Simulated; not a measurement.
# Cd2Os2PrIn5IrYb, PBE: a self-consistent calculation at fixed positions

Program: an electronic-structure code (development build), plane waves with its own PAW datasets. The cell is a stack of two films. It was generated, and needn't be a real material.

## Input

Lengths are in Å, energies in eV and positions fractional. Keys for the starting density, mixing and convergence are left out.

```yaml
crystal:
  lattice:
    - [4.505089, -0.002371, 0.015239]
    - [0.002371, -4.53606, 0.002503]
    - [0.045568, -0.007486, 13.495765]
  atoms:
    - { symbol: Cd, position: [0.034296, 0.93724, 0.229054] }
    - { symbol: Cd, position: [0.057287, 0.937543, 0.047958] }
    - { symbol: Os, position: [0.062002, 0.467682, 0.326588] }
    - { symbol: Os, position: [0.563259, 0.967514, 0.319955] }
    - { symbol: Pr, position: [0.557257, 0.450404, 0.145353] }
    - { symbol: In, position: [0.491139, 0.23782, 0.870047] }
    - { symbol: Ir, position: [0.995729, 0.713565, 0.592162] }
    - { symbol: In, position: [0.006499, 0.221795, 0.493895] }
    - { symbol: In, position: [0.491884, 0.699703, 0.482503] }
    - { symbol: In, position: [0.975764, 0.187415, 0.708624] }
    - { symbol: In, position: [0.454379, 0.702587, 0.70932] }
    - { symbol: Yb, position: [0.991509, 0.735584, 0.874877] }
kpoints:
  mp_grid: { grid: [4, 4, 2], shift: [0.0, 0.0, 0.5] }
magnetization:
  spin_polarized: false
scf:
  occupations: { method: methfessel_paxton, width: 0.0473 }
  lower_state_search: "off"
hamiltonian:
  pseudopotentials: { kind: paw }
  xc: pbe
basis:
  ecutwfc: 420
```

## Result

- Free energy: -99926.4753 eV per cell, -8327.2063 eV per atom (its zero depends on the PAW datasets)
- Energy extrapolated to zero smearing: -99926.4754 eV per cell
- Valence electrons: 191
- k-points at the start of the run: 16
- Spin: not polarised

Electrons near each atom are the smooth valence density's integral over a sphere (radii in Å: Cd 1.40, Os 1.40, Pr 1.40, In 1.40, Ir 1.40, Yb 1.40). The spheres may overlap, only waves up to 11 Å⁻¹ are summed, and the values aren't ionic charges.

| Atom | Electrons |
|---|---|
| Cd 1 | 19.36 |
| Cd 2 | 18.97 |
| Os 3 | 14.64 |
| Os 4 | 14.68 |
| Pr 5 | 10.33 |
| In 6 | 11.50 |
| Ir 7 | 16.16 |
| In 8 | 11.73 |
| In 9 | 11.66 |
| In 10 | 11.61 |
| In 11 | 11.60 |
| Yb 12 | 22.19 |

Long-wave Fourier components of the smooth valence density, as its integral over the cell times exp(-iG·r), in electrons:

| h k l | d, Å | Re | Im |
|---|---|---|---|
| 0 0 1 | 13.495 | -5.19 | -5.55 |
| 0 0 2 | 6.748 | -14.6 | 8.67 |
| 0 1 0 | 4.536 | 17.8 | 32.9 |
| 1 0 0 | 4.505 | 47.1 | -7.59 |
| 0 0 3 | 4.498 | -4.73 | 18.6 |
| 0 1 1 | 4.301 | 7.48 | -12.4 |
| 0 1 -1 | 4.298 | 21.9 | 16.5 |
| 1 0 1 | 4.282 | 5.39 | -1.84 |
| 1 0 -1 | 4.265 | 9.46 | -3.63 |
| 0 1 2 | 3.767 | -0.75 | -0.86 |
| 0 1 -2 | 3.763 | -6.91 | 8.92 |
| 1 0 2 | 3.759 | 3.28 | -9.90 |
| 1 0 -2 | 3.735 | 7.06 | 6.07 |
| 0 0 4 | 3.374 | -2.32 | -12.7 |

This state isn't known to be the ground state.
